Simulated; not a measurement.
# Br6Ti2Cs2, a composed functional: a self-consistent calculation at fixed positions

Program: an electronic-structure code (development build), plane waves with its own PAW datasets. The cell is strained, with displaced atoms. It was generated, and needn't be a real material.

## Input

Lengths are in Å, energies in eV and positions fractional. Keys for the starting density, mixing and convergence are left out.

```yaml
crystal:
  lattice:
    - [3.682074, 6.43463, 0.017142]
    - [-3.714395, 6.45329, 0.013934]
    - [0.002664, 0.014897, 6.175362]
  atoms:
    - { symbol: Br, position: [0.181126, 0.168339, 0.229178] }
    - { symbol: Br, position: [0.855551, 0.303751, 0.760022] }
    - { symbol: Br, position: [0.684481, 0.172616, 0.25678] }
    - { symbol: Br, position: [0.842725, 0.840044, 0.735308] }
    - { symbol: Br, position: [0.1703, 0.682856, 0.246722] }
    - { symbol: Br, position: [0.30222, 0.843823, 0.756504] }
    - { symbol: Ti, position: [0.975003, 0.019736, 0.0179] }
    - { symbol: Ti, position: [0.993076, 0.014285, 0.484015] }
    - { symbol: Cs, position: [0.316343, 0.333985, 0.751874] }
    - { symbol: Cs, position: [0.664953, 0.676257, 0.223251] }
kpoints:
  mp_grid: { grid: [3, 3, 3], shift: [0.0, 0.0, 0.0] }
magnetization:
  spin_polarized: false
scf:
  occupations: { method: fermi_dirac }
  lower_state_search: "off"
hamiltonian:
  pseudopotentials: { kind: paw }
  xc: { exchange: rpw86, correlation: none }
basis:
  ecutwfc: 420
```

## Result

- Free energy: -32916.2113 eV per cell, -3291.6211 eV per atom (its zero depends on the PAW datasets)
- Energy extrapolated to zero smearing: -32916.0355 eV per cell
- Valence electrons: 84
- k-points at the start of the run: 14
- Spin: not polarised

Electrons near each atom are the smooth valence density's integral over a sphere (radii in Å: Br 1.40, Ti 1.40, Cs 1.40). The spheres may overlap, only waves up to 11 Å⁻¹ are summed, and the values aren't ionic charges.

| Atom | Electrons |
|---|---|
| Br 1 | 6.16 |
| Br 2 | 6.25 |
| Br 3 | 6.29 |
| Br 4 | 6.17 |
| Br 5 | 6.18 |
| Br 6 | 6.18 |
| Ti 7 | 11.13 |
| Ti 8 | 11.06 |
| Cs 9 | 6.66 |
| Cs 10 | 6.65 |

Long-wave Fourier components of the smooth valence density, as the integral over the cell of the density times exp(-iG·r), in electrons:

| h k l | d, Å | Re | Im |
|---|---|---|---|
| 1 1 0 | 6.444 | 21.3 | -0.09 |
| 0 1 0 | 6.429 | 22.0 | -2.63 |
| 1 0 0 | 6.401 | 22.4 | 0.55 |
| 0 0 1 | 6.175 | 1.86 | -2.10 |
| 1 1 1 | 4.469 | -1.93 | -3.19 |
| 0 1 1 | 4.457 | 0.92 | -1.64 |
| 1 0 1 | 4.451 | 1.78 | 0.67 |
| 0 1 -1 | 4.450 | -1.96 | 0.94 |
| 1 1 -1 | 4.448 | 0.95 | 0.50 |
| 1 0 -1 | 4.437 | -2.39 | 0.51 |
| 1 2 0 | 3.723 | 17.5 | -1.48 |
| 2 1 0 | 3.707 | 17.6 | 2.54 |
| 1 -1 0 | 3.698 | 17.3 | 4.13 |
| 2 2 0 | 3.222 | 6.10 | 0.56 |

This state isn't known to be the ground state.
